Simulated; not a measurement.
# CuCl2Ca2O2, r2SCAN +U with spin-orbit coupling: a self-consistent calculation at fixed positions

Program: an electronic-structure code (development build), plane waves with its own PAW datasets. The cell is strained, with displaced atoms. It was generated, and needn't be a real material.

## Input

Lengths are in Å, energies in eV and positions fractional. Keys for the starting density, mixing and convergence are left out.

```yaml
crystal:
  lattice:
    - [0.027227, 3.827634, -0.025616]
    - [3.802294, 0.027227, -0.06742]
    - [2.045766, 1.977205, -7.493966]
  atoms:
    - { symbol: Cu, position: [0.489116, 0.498876, 0.001906], spin: 1, spin_axis: [0.00711, 0.99995, -0.00669] }
    - { symbol: Cl, position: [0.311447, 0.309238, 0.366177] }
    - { symbol: Cl, position: [0.67057, 0.687762, 0.639268] }
    - { symbol: Ca, position: [0.104877, 0.112613, 0.791332] }
    - { symbol: Ca, position: [0.886628, 0.89107, 0.215436] }
    - { symbol: O, position: [0.512508, 0.999533, 0.992157] }
    - { symbol: O, position: [0.986198, 0.504039, 0.001449] }
kpoints:
  mp_grid: { grid: [5, 5, 3], shift: [0.5, 0.0, 0.5] }
magnetization:
  noncollinear: true
  spin_orbit: true
scf:
  occupations: { method: fermi_dirac }
hamiltonian:
  pseudopotentials: { kind: paw_fr }
  xc: r2scan
  hubbard:
    sites: [{ species: Cu, l: d, u_eff: 4.5 }]
    projectors: all-electron-ortho-atomic
basis:
  ecutwfc: 500
```

## Result

- Free energy: -13585.2573 eV per cell, -1940.7510 eV per atom (its zero depends on the PAW datasets)
- Energy extrapolated to zero smearing: -13585.2538 eV per cell
- Valence electrons: 65
- k-points at the start of the run: 75
- Spin: spinor wavefunctions
- Total spin moment of the cell: about (0.0, 0.8, 0.0) μB

Electrons near each atom are the smooth valence density's integral over a sphere (radii in Å: Cu 1.40, Cl 1.28, Ca 1.40, O 0.95). The spheres may overlap, only waves up to 11 Å⁻¹ are summed, and the values aren't ionic charges. The spin moments are the program's own, under a smooth weight round each atom that overlaps its neighbours', so an atom can show some of a neighbour's spin and they needn't add up to the total.

| Atom | Electrons | Spin moment (x, y, z), μB |
|---|---|---|
| Cu 1 | 19.42 | 0.01, 0.64, 0.00 |
| Cl 2 | 6.29 | 0.00, 0.00, 0.00 |
| Cl 3 | 6.30 | 0.00, 0.00, 0.00 |
| Ca 4 | 8.50 | 0.00, 0.00, 0.00 |
| Ca 5 | 8.45 | 0.00, 0.00, 0.00 |
| O 6 | 5.77 | 0.00, 0.17, 0.00 |
| O 7 | 5.76 | 0.00, 0.17, 0.00 |

Eigenvalues of the Hubbard occupation matrices (spin and orbital together):

- Cu 1 3d: 0.41 0.97 0.98 0.98 1.00 1.00 1.00 1.00 1.00 1.00

Long-wave Fourier components of the smooth valence density, as the integral over the cell of the density times exp(-iG·r), in electrons:

| h k l | d, Å | Re | Im |
|---|---|---|---|
| 0 0 1 | 7.444 | 25.6 | 0.09 |
| 0 0 2 | 3.722 | 13.0 | 0.57 |
| 1 0 1 | 3.718 | -8.85 | -0.43 |
| 0 1 1 | 3.714 | -9.29 | 0.21 |
| 1 0 0 | 3.695 | -9.37 | -0.18 |
| 0 1 0 | 3.651 | -8.96 | -0.13 |
| 0 1 2 | 3.070 | -11.8 | 1.01 |
| 1 0 2 | 3.050 | -12.0 | -0.18 |
| 1 0 -1 | 3.012 | -12.3 | 0.12 |
| 0 1 -1 | 2.967 | -12.6 | -0.31 |
| 1 1 1 | 2.716 | 21.6 | 1.01 |
| 1 -1 0 | 2.678 | 21.3 | 1.38 |
| 1 1 2 | 2.580 | 4.62 | 0.25 |
| 1 -1 -1 | 2.533 | 4.50 | 0.95 |

This state isn't known to be the ground state.
